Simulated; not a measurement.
# I2Ge12, r2SCAN: a self-consistent calculation at fixed positions

Program: an electronic-structure code (development build), plane waves with its own PAW datasets. The cell is a slab in vacuum. It was generated, and needn't be a real material.

## Input

Lengths are in Å, energies in eV and positions fractional. Keys for the starting density, mixing and convergence are left out.

```yaml
crystal:
  lattice:
    - [4.852351, 0.0, 0.0]
    - [2.348758, -13.809089, 0.0]
    - [0.0, 0.0, 14.332211]
  atoms:
    - { symbol: I, position: [0.365526, 0.795182, 0.112683] }
    - { symbol: I, position: [0.158249, 0.409983, 0.322891] }
    - { symbol: Ge, position: [0.44909, 0.566988, 0.236878] }
    - { symbol: Ge, position: [0.792678, 0.980847, 0.065034] }
    - { symbol: Ge, position: [0.982664, 0.646304, 0.198956] }
    - { symbol: Ge, position: [0.26492, 0.035003, 0.032218] }
    - { symbol: Ge, position: [0.568426, 0.421035, 0.126705] }
    - { symbol: Ge, position: [0.841512, 0.948628, 0.22008] }
    - { symbol: Ge, position: [0.903723, 0.804708, 0.298391] }
    - { symbol: Ge, position: [0.704986, 0.228246, 0.2006] }
    - { symbol: Ge, position: [0.078901, 0.442986, 0.063276] }
    - { symbol: Ge, position: [0.246644, 0.014886, 0.278898] }
    - { symbol: Ge, position: [0.006104, 0.593753, 0.03395] }
    - { symbol: Ge, position: [0.195002, 0.169629, 0.172969] }
kpoints:
  mp_grid: { grid: [4, 2, 1], shift: [0.5, 0.5, 0.0] }
magnetization:
  spin_polarized: false
scf:
  occupations: { method: fermi_dirac }
  lower_state_search: "off"
hamiltonian:
  pseudopotentials: { kind: paw }
  xc: r2scan
basis:
  ecutwfc: 500
```

## Result

- Free energy: -66679.1798 eV per cell, -4762.7986 eV per atom (its zero depends on the PAW datasets)
- Energy extrapolated to zero smearing: -66679.0436 eV per cell
- Valence electrons: 202
- k-points at the start of the run: 4
- Spin: not polarised

Electrons near each atom are the smooth valence density's integral over a sphere (radii in Å: I 1.40, Ge 1.40). The spheres may overlap, only waves up to 11 Å⁻¹ are summed, and the values aren't ionic charges.

| Atom | Electrons |
|---|---|
| I 1 | 15.03 |
| I 2 | 15.01 |
| Ge 3 | 12.72 |
| Ge 4 | 12.89 |
| Ge 5 | 12.86 |
| Ge 6 | 12.67 |
| Ge 7 | 12.75 |
| Ge 8 | 13.19 |
| Ge 9 | 12.72 |
| Ge 10 | 12.62 |
| Ge 11 | 13.07 |
| Ge 12 | 12.67 |
| Ge 13 | 13.02 |
| Ge 14 | 12.82 |

Long-wave Fourier components of the smooth valence density, as its integral over the cell times exp(-iG·r), in electrons:

| h k l | d, Å | Re | Im |
|---|---|---|---|
| 0 0 1 | 14.332 | 78.8 | -144 |
| 0 1 0 | 13.809 | 0.25 | 8.83 |
| 0 1 1 | 9.944 | 7.45 | 3.71 |
| 0 1 -1 | 9.944 | -2.59 | 4.75 |
| 0 0 2 | 7.166 | -41.2 | -65.6 |
| 0 2 0 | 6.904 | 38.1 | 4.11 |
| 0 1 2 | 6.361 | -3.43 | -1.37 |
| 0 1 -2 | 6.361 | -2.99 | 1.35 |
| 0 2 1 | 6.220 | 28.4 | -24.7 |
| 0 2 -1 | 6.220 | 18.7 | 4.92 |
| 0 2 2 | 4.972 | 7.06 | -1.93 |
| 0 2 -2 | 4.972 | 28.8 | 5.06 |
| 1 0 0 | 4.784 | 29.6 | -20.3 |
| 0 0 3 | 4.777 | 0.31 | 0.96 |

This state isn't known to be the ground state.
